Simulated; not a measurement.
# Mg2Mo2N4, PBE: a self-consistent calculation at fixed positions

Program: an electronic-structure code (development build), plane waves with its own PAW datasets. The cell is disordered. It was generated, and needn't be a real material.

## Input

Lengths are in Å, energies in eV and positions fractional. Keys for the starting density, mixing and convergence are left out.

```yaml
crystal:
  lattice:
    - [5.121783, 0.572785, 0.267908]
    - [1.053804, 3.88447, -0.184528]
    - [-0.325577, 0.599947, 4.466034]
  atoms:
    - { symbol: Mg, position: [0.287879, 0.677371, 0.474561] }
    - { symbol: Mg, position: [0.509797, 0.209015, 0.110927] }
    - { symbol: Mo, position: [0.780654, 0.269236, 0.645925] }
    - { symbol: Mo, position: [0.982844, 0.408762, 0.139531] }
    - { symbol: "N", position: [0.934082, 0.696239, 0.708628] }
    - { symbol: "N", position: [0.147376, 0.906891, 0.900666] }
    - { symbol: "N", position: [0.381228, 0.044711, 0.721795] }
    - { symbol: "N", position: [0.901291, 0.932109, 0.281004] }
kpoints:
  mp_grid: { grid: [4, 5, 4], shift: [0.5, 0.5, 0.5] }
magnetization:
  spin_polarized: false
scf:
  occupations: { method: fermi_dirac }
  lower_state_search: "off"
hamiltonian:
  pseudopotentials: { kind: paw }
  xc: pbe
basis:
  ecutwfc: 420
```

## Result

- Free energy: -15287.1040 eV per cell, -1910.8880 eV per atom (its zero depends on the PAW datasets)
- Energy extrapolated to zero smearing: -15287.0366 eV per cell
- Valence electrons: 68
- k-points at the start of the run: 40
- Spin: not polarised

Electrons near each atom are the smooth valence density's integral over a sphere (radii in Å: Mg 1.40, Mo 1.40, N 1.02). The spheres may overlap, only waves up to 11 Å⁻¹ are summed, and the values aren't ionic charges.

| Atom | Electrons |
|---|---|
| Mg 1 | 9.82 |
| Mg 2 | 9.64 |
| Mo 3 | 13.02 |
| Mo 4 | 13.01 |
| N 5 | 4.85 |
| N 6 | 4.77 |
| N 7 | 4.69 |
| N 8 | 4.94 |

Long-wave Fourier components of the smooth valence density, as the integral over the cell of the density times exp(-iG·r), in electrons:

| h k l | d, Å | Re | Im |
|---|---|---|---|
| 1 0 0 | 4.804 | 9.20 | 2.10 |
| 0 0 1 | 4.506 | -0.82 | 0.04 |
| 0 1 0 | 3.743 | -1.38 | -8.64 |
| 1 1 0 | 3.674 | 7.08 | 3.75 |
| 1 0 -1 | 3.339 | 3.25 | 1.71 |
| 1 0 1 | 3.237 | -0.78 | -0.71 |
| 0 1 1 | 2.985 | -0.19 | -4.81 |
| 1 1 1 | 2.914 | -7.13 | 5.26 |
| 1 1 -1 | 2.786 | -17.5 | -4.15 |
| 0 1 -1 | 2.784 | 4.70 | -12.8 |
| 1 -1 0 | 2.537 | -17.4 | -6.16 |
| 2 1 0 | 2.474 | -1.43 | -7.99 |
| 2 0 0 | 2.402 | 2.96 | 10.3 |
| 1 -1 -1 | 2.274 | -1.48 | -6.04 |

This state isn't known to be the ground state.
